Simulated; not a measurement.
# SnH6K2O6, a composed functional: a self-consistent calculation at fixed positions

Program: an electronic-structure code (development build), plane waves with its own PAW datasets. The cell is strained, with displaced atoms. It was generated, and needn't be a real material.

## Input

Lengths are in Å, energies in eV and positions fractional. Keys for the starting density, mixing and convergence are left out.

```yaml
crystal:
  lattice:
    - [3.313911, 1.919615, 4.387674]
    - [-3.315676, 1.936111, 4.381733]
    - [0.013403, -3.858344, 4.385856]
  atoms:
    - { symbol: Sn, position: [0.993343, 0.999609, 0.004423] }
    - { symbol: H, position: [0.239875, 0.366863, 0.800561] }
    - { symbol: H, position: [0.80294, 0.2376, 0.355923] }
    - { symbol: H, position: [0.357271, 0.817228, 0.227722] }
    - { symbol: H, position: [0.768301, 0.644915, 0.195798] }
    - { symbol: H, position: [0.203674, 0.756206, 0.651544] }
    - { symbol: H, position: [0.635441, 0.196177, 0.767213] }
    - { symbol: K, position: [0.281305, 0.278899, 0.303186] }
    - { symbol: K, position: [0.722825, 0.714258, 0.709357] }
    - { symbol: O, position: [0.292851, 0.165267, 0.804861] }
    - { symbol: O, position: [0.805038, 0.284336, 0.175214] }
    - { symbol: O, position: [0.178119, 0.790569, 0.301878] }
    - { symbol: O, position: [0.702421, 0.819261, 0.213016] }
    - { symbol: O, position: [0.201205, 0.70917, 0.815231] }
    - { symbol: O, position: [0.820687, 0.203236, 0.708875] }
kpoints:
  mp_grid: { grid: [4, 4, 4], shift: [0.5, 0.5, 0.5] }
magnetization:
  spin_polarized: false
scf:
  occupations: { method: fermi_dirac, width: 0.0849 }
  lower_state_search: "off"
hamiltonian:
  pseudopotentials: { kind: paw }
  xc: { exchange: r2scan, correlation: pbesol }
basis:
  ecutwfc: 500
```

## Result

- Free energy: -12661.2691 eV per cell, -844.0846 eV per atom (its zero depends on the PAW datasets)
- Energy extrapolated to zero smearing: -12661.2691 eV per cell
- Valence electrons: 74
- k-points at the start of the run: 32
- Spin: not polarised

Electrons near each atom are the smooth valence density's integral over a sphere (radii in Å: Sn 1.40, H 0.66, K 1.40, O 0.95). The spheres may overlap, only waves up to 11 Å⁻¹ are summed, and the values aren't ionic charges.

| Atom | Electrons |
|---|---|
| Sn 1 | 12.55 |
| H 2 | 0.78 |
| H 3 | 1.00 |
| H 4 | 0.92 |
| H 5 | 1.03 |
| H 6 | 1.27 |
| H 7 | 0.93 |
| K 8 | 7.83 |
| K 9 | 7.83 |
| O 10 | 5.78 |
| O 11 | 5.89 |
| O 12 | 5.82 |
| O 13 | 5.88 |
| O 14 | 5.95 |
| O 15 | 5.84 |

Long-wave Fourier components of the smooth valence density, as its integral over the cell times exp(-iG·r), in electrons:

| h k l | d, Å | Re | Im |
|---|---|---|---|
| 0 0 1 | 5.297 | 11.5 | -0.04 |
| 0 1 0 | 5.277 | 13.6 | 0.27 |
| 1 0 0 | 5.264 | 13.5 | 0.34 |
| 1 1 1 | 4.385 | 11.7 | -0.04 |
| 1 1 0 | 4.344 | 8.13 | -0.01 |
| 1 0 1 | 4.339 | 8.64 | 0.71 |
| 0 1 1 | 4.322 | 8.65 | -0.85 |
| 0 1 -1 | 3.341 | 9.51 | -0.24 |
| 1 0 -1 | 3.327 | 8.83 | 0.86 |
| 1 -1 0 | 3.315 | 8.42 | 0.22 |
| 1 1 2 | 2.860 | 4.23 | -1.04 |
| 2 1 1 | 2.855 | 4.95 | 0.18 |
| 1 2 1 | 2.854 | 5.02 | -0.74 |
| 1 1 -1 | 2.825 | 6.92 | -0.47 |

This state isn't known to be the ground state.
